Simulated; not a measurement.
# Si4Ir4Pr2, PBE +U: a self-consistent calculation at fixed positions

Program: an electronic-structure code (development build), plane waves with its own PAW datasets. The cell is a known structure type with other elements put in, at an estimated volume. It was generated, and needn't be a real material.

## Input

Lengths are in Å, energies in eV and positions fractional. Keys for the starting density, mixing and convergence are left out.

```yaml
crystal:
  lattice:
    - [0.0, 4.08472191, 0.0]
    - [8.16944381, 0.0, 0.0]
    - [2.04236095, 2.04236095, -5.11238741]
  atoms:
    - { symbol: Si, position: [0.373, 0.1865, 0.254] }
    - { symbol: Si, position: [0.373, 0.6865, 0.254] }
    - { symbol: Si, position: [0.627, 0.3135, 0.746] }
    - { symbol: Si, position: [0.627, 0.8135, 0.746] }
    - { symbol: Ir, position: [0.75, 0.125, 0.5], spin: 1.0 }
    - { symbol: Ir, position: [0.75, 0.625, 0.5], spin: 1.0 }
    - { symbol: Ir, position: [0.25, 0.375, 0.5], spin: 1.0 }
    - { symbol: Ir, position: [0.25, 0.875, 0.5], spin: 1.0 }
    - { symbol: Pr, position: [0.0, 0.0, 0.0], spin: 2.0 }
    - { symbol: Pr, position: [0.0, 0.5, 0.0], spin: 2.0 }
kpoints:
  mp_grid: { grid: [5, 3, 4], shift: [0.5, 0.5, 0.0] }
magnetization:
  spin_polarized: true
scf:
  occupations: { method: fermi_dirac }
hamiltonian:
  pseudopotentials: { kind: paw }
  xc: pbe
  hubbard: { projectors: atomic, sites: [{ species: Pr, l: f, u_eff: 3.67 }] }
basis:
  ecutwfc: 420
```

## Result

- Free energy: -64162.5683 eV per cell, -6416.2568 eV per atom (its zero depends on the PAW datasets)
- Energy extrapolated to zero smearing: -64162.5073 eV per cell
- Valence electrons: 110
- k-points at the start of the run: 31 (the crystal's symmetry wasn't imposed)
- Spin: collinear
- Total spin moment of the cell: about 4.2 μB

Electrons near each atom are the smooth valence density's integral over a sphere (radii in Å: Si 1.40, Ir 1.40, Pr 1.40). The spheres may overlap, only waves up to 11 Å⁻¹ are summed, and the values aren't ionic charges. The spin moments are the program's own, from other spheres that don't overlap.

| Atom | Electrons | Spin moment, μB |
|---|---|---|
| Si 1 | 4.02 | 0.00 |
| Si 2 | 4.02 | 0.00 |
| Si 3 | 4.02 | 0.00 |
| Si 4 | 4.02 | 0.00 |
| Ir 5 | 16.28 | 0.00 |
| Ir 6 | 16.28 | 0.00 |
| Ir 7 | 16.28 | 0.00 |
| Ir 8 | 16.28 | 0.00 |
| Pr 9 | 10.43 | 2.01 |
| Pr 10 | 10.43 | 2.00 |

Long-wave Fourier components of the smooth valence density, as its integral over the cell times exp(-iG·r), in electrons:

| h k l | d, Å | Re | Im |
|---|---|---|---|
| 0 0 1 | 5.112 | -37.5 | 0.00 |
| 1 0 0 | 3.793 | 9.77 | 0.00 |
| 1 0 1 | 3.793 | 9.76 | 0.00 |
| 0 2 0 | 3.793 | 9.77 | 0.00 |
| 0 2 1 | 3.793 | 9.77 | 0.00 |
| 1 2 1 | 2.888 | -24.1 | 0.00 |
| 1 -2 0 | 2.888 | -24.1 | 0.00 |
| 1 0 -1 | 2.617 | 10.9 | 0.00 |
| 0 2 -1 | 2.617 | 10.9 | 0.00 |
| 1 0 2 | 2.617 | 10.9 | 0.00 |
| 0 2 2 | 2.617 | 10.9 | 0.00 |
| 0 0 2 | 2.556 | 38.9 | 0.00 |
| 1 2 0 | 2.515 | 40.6 | 0.00 |
| 1 -2 -1 | 2.515 | 40.6 | 0.00 |

This state isn't known to be the ground state. An open f shell has many self-consistent states, and a run often ends in a higher one.
